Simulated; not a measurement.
# As4Nb4YPd4, a composed functional: a self-consistent calculation at fixed positions

Program: an electronic-structure code (development build), plane waves with its own PAW datasets. The cell is a crystal's, with a point defect. It was generated, and needn't be a real material.

## Input

Lengths are in Å, energies in eV and positions fractional. Keys for the starting density, mixing and convergence are left out.

```yaml
crystal:
  lattice:
    - [-0.025533, -0.026053, 3.962638]
    - [5.411348, -5.402255, 1.982036]
    - [5.453451, 5.418824, -2.052468]
  atoms:
    - { symbol: As, position: [0.270225, 0.855263, 0.298376] }
    - { symbol: As, position: [0.017485, 0.686011, 0.837405] }
    - { symbol: As, position: [0.763615, 0.180121, 0.658913] }
    - { symbol: As, position: [0.902831, 0.30702, 0.183788] }
    - { symbol: Nb, position: [0.368979, 0.933929, 0.666329] }
    - { symbol: Nb, position: [0.277678, 0.338259, 0.918687] }
    - { symbol: Nb, position: [0.651971, 0.041549, 0.3342] }
    - { symbol: "Y", position: [0.706178, 0.706159, 0.060679] }
    - { symbol: Pd, position: [0.152093, 0.270287, 0.541272] }
    - { symbol: Pd, position: [0.424014, 0.47358, 0.326545] }
    - { symbol: Pd, position: [0.897042, 0.667459, 0.494786] }
    - { symbol: Pd, position: [0.646032, 0.517421, 0.734326] }
    - { symbol: Nb, position: [0.991488, 0.977859, 0.019497] }
kpoints:
  mp_grid: { grid: [5, 3, 3], shift: [0.0, 0.0, 0.0] }
magnetization:
  spin_polarized: false
scf:
  occupations: { method: fermi_dirac, width: 0.0102 }
  lower_state_search: "off"
hamiltonian:
  pseudopotentials: { kind: paw }
  xc: { exchange: b88, correlation: vwn5 }
basis:
  ecutwfc: 420
```

## Result

- Free energy: -70146.9941 eV per cell, -5395.9226 eV per atom (its zero depends on the PAW datasets)
- Energy extrapolated to zero smearing: -70146.9914 eV per cell
- Valence electrons: 195
- k-points at the start of the run: 23
- Spin: not polarised

Electrons near each atom are the smooth valence density's integral over a sphere (radii in Å: As 1.40, Nb 1.40, Y 1.40, Pd 1.40). The spheres may overlap, only waves up to 11 Å⁻¹ are summed, and the values aren't ionic charges.

| Atom | Electrons |
|---|---|
| As 1 | 14.76 |
| As 2 | 14.82 |
| As 3 | 14.67 |
| As 4 | 14.23 |
| Nb 5 | 11.17 |
| Nb 6 | 11.16 |
| Nb 7 | 11.45 |
| Y 8 | 9.29 |
| Pd 9 | 17.70 |
| Pd 10 | 17.31 |
| Pd 11 | 17.32 |
| Pd 12 | 17.67 |
| Nb 13 | 11.52 |

Long-wave Fourier components of the smooth valence density, as its integral over the cell times exp(-iG·r), in electrons:

| h k l | d, Å | Re | Im |
|---|---|---|---|
| 0 0 1 | 7.668 | -22.2 | 3.77 |
| 0 1 0 | 7.646 | -14.8 | -2.11 |
| 0 1 1 | 5.432 | 2.31 | -1.12 |
| 0 1 -1 | 5.397 | 1.60 | 16.4 |
| 0 0 2 | 3.834 | -13.6 | 1.09 |
| 0 2 0 | 3.823 | -8.81 | 3.21 |
| 1 0 -1 | 3.738 | 17.1 | -3.28 |
| 1 1 -1 | 3.736 | 10.0 | 14.2 |
| 1 1 0 | 3.707 | 2.47 | -5.03 |
| 1 0 0 | 3.704 | 13.2 | 6.28 |
| 0 1 2 | 3.436 | -15.1 | -12.2 |
| 0 2 1 | 3.430 | 25.8 | 5.26 |
| 0 1 -2 | 3.419 | 27.2 | 13.4 |
| 0 2 -1 | 3.413 | -20.7 | 16.3 |

This state isn't known to be the ground state.
